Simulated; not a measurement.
# Mg2Au4, a composed functional: a self-consistent calculation at fixed positions

Program: an electronic-structure code (development build), plane waves with its own PAW datasets. The cell is a known structure type with other elements put in, then strained and with its atoms displaced. It was generated, and needn't be a real material.

## Input

Lengths are in Å, energies in eV and positions fractional. Keys for the starting density, mixing and convergence are left out.

```yaml
crystal:
  lattice:
    - [-0.00177, 3.802068, 3.768935]
    - [3.788151, -0.001592, 3.768757]
    - [3.789881, 3.803621, -0.003322]
  atoms:
    - { symbol: Mg, position: [0.342304, 0.291783, 0.448021] }
    - { symbol: Mg, position: [0.574597, 0.616614, 0.655303] }
    - { symbol: Au, position: [0.9486, 0.002937, 0.990251] }
    - { symbol: Au, position: [0.516907, 0.979251, 0.008192] }
    - { symbol: Au, position: [0.043243, 0.948465, 0.515266] }
    - { symbol: Au, position: [0.022704, 0.486597, 0.008108] }
kpoints:
  mp_grid: { grid: [3, 3, 3], shift: [0, 0, 0] }
magnetization:
  spin_polarized: false
scf:
  occupations: { method: fermi_dirac }
hamiltonian:
  pseudopotentials: { kind: paw }
  xc: { exchange: pbesol, correlation: pbesol, exx: { coeff: 0.144 } }
basis:
  ecutwfc: 420
```

## Result

The hybrid ran on the mesh above. Its free energy and density were then corrected to a 4×4×4 mesh, by adding the change that a PBEsol run showed between the two meshes.

- Free energy: -55948.2124 eV per cell, -9324.7021 eV per atom (its zero depends on the PAW datasets)
- Valence electrons: 96
- k-points at the start of the run: 14
- Spin: not polarised

Electrons near each atom are the smooth valence density's integral over a sphere (radii in Å: Mg 1.40, Au 1.40). The spheres may overlap, only waves up to 11 Å⁻¹ are summed, and the values aren't ionic charges.

| Atom | Electrons |
|---|---|
| Mg 1 | 8.86 |
| Mg 2 | 8.86 |
| Au 3 | 18.29 |
| Au 4 | 18.23 |
| Au 5 | 18.17 |
| Au 6 | 18.13 |

Long-wave Fourier components of the smooth valence density, as its integral over the cell times exp(-iG·r), in electrons:

| h k l | d, Å | Re | Im |
|---|---|---|---|
| 0 0 1 | 4.377 | 17.7 | 4.96 |
| 1 0 0 | 4.374 | 16.8 | -3.00 |
| 0 1 0 | 4.374 | 20.9 | 2.73 |
| 1 1 1 | 4.371 | -19.1 | 10.8 |
| 1 0 1 | 3.804 | 2.79 | 9.56 |
| 0 1 1 | 3.790 | -1.27 | -1.90 |
| 1 1 0 | 3.771 | -2.99 | 3.88 |
| 1 -1 0 | 2.685 | 10.9 | 2.13 |
| 1 1 2 | 2.685 | -14.1 | 6.68 |
| 0 1 -1 | 2.679 | 10.9 | 2.54 |
| 2 1 1 | 2.677 | -13.4 | 4.85 |
| 1 0 -1 | 2.674 | 10.8 | 11.6 |
| 1 2 1 | 2.672 | -11.3 | -6.99 |
| 1 0 2 | 2.292 | 20.6 | -2.53 |

This state isn't known to be the ground state.
